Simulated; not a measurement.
# CsEuCl3, a composed functional: a self-consistent calculation at fixed positions

Program: an electronic-structure code (development build), plane waves with its own PAW datasets. The cell is strained, with displaced atoms. It was generated, and needn't be a real material.

## Input

Lengths are in Å, energies in eV and positions fractional. Keys for the starting density, mixing and convergence are left out.

```yaml
crystal:
  lattice:
    - [5.709682, 0.022366, 0.016912]
    - [0.022366, 5.719442, -0.015525]
    - [0.017006, -0.015612, 5.746512]
  atoms:
    - { symbol: Cs, position: [0.000841, 0.00783, 0.984976] }
    - { symbol: Eu, position: [0.48627, 0.554376, 0.54233] }
    - { symbol: Cl, position: [0.487948, 0.448103, 0.017283] }
    - { symbol: Cl, position: [0.958501, 0.476811, 0.499759] }
    - { symbol: Cl, position: [0.502054, 0.002568, 0.530617] }
kpoints:
  mp_grid: { grid: [3, 3, 3], shift: [0.5, 0.5, 0.0] }
magnetization:
  spin_polarized: false
scf:
  occupations: { method: fermi_dirac, width: 0.0303 }
  lower_state_search: "off"
hamiltonian:
  pseudopotentials: { kind: paw }
  xc: { exchange: { pbe: 0.22, rpw86: 0.78 }, correlation: vwn5 }
basis:
  ecutwfc: 420
```

## Result

- Free energy: -18001.3499 eV per cell, -3600.2700 eV per atom (its zero depends on the PAW datasets)
- Energy extrapolated to zero smearing: -18001.3291 eV per cell
- Valence electrons: 47
- k-points at the start of the run: 14
- Spin: not polarised

Electrons near each atom are the smooth valence density's integral over a sphere (radii in Å: Cs 1.40, Eu 1.40, Cl 1.28). The spheres may overlap, only waves up to 11 Å⁻¹ are summed, and the values aren't ionic charges.

| Atom | Electrons |
|---|---|
| Cs 1 | 6.65 |
| Eu 2 | 14.82 |
| Cl 3 | 6.24 |
| Cl 4 | 6.25 |
| Cl 5 | 6.28 |

Long-wave Fourier components of the smooth valence density, as its integral over the cell times exp(-iG·r), in electrons:

| h k l | d, Å | Re | Im |
|---|---|---|---|
| 0 0 1 | 5.746 | -13.0 | 4.76 |
| 0 1 0 | 5.719 | -12.4 | 1.50 |
| 1 0 0 | 5.710 | -13.7 | -0.06 |
| 0 1 -1 | 4.065 | 12.2 | -3.87 |
| 1 0 1 | 4.062 | 11.6 | -3.88 |
| 1 1 0 | 4.057 | 11.4 | -3.22 |
| 0 1 1 | 4.043 | 9.76 | -6.01 |
| 1 0 -1 | 4.038 | 11.1 | 2.38 |
| 1 -1 0 | 4.025 | 10.5 | 3.40 |
| 1 1 1 | 3.315 | 6.02 | 7.36 |
| 1 1 -1 | 3.313 | 4.28 | 3.64 |
| 1 -1 1 | 3.309 | 4.96 | -2.94 |
| 1 -1 -1 | 3.284 | 7.39 | -6.26 |
| 0 0 2 | 2.873 | 20.6 | -6.27 |

This state isn't known to be the ground state.
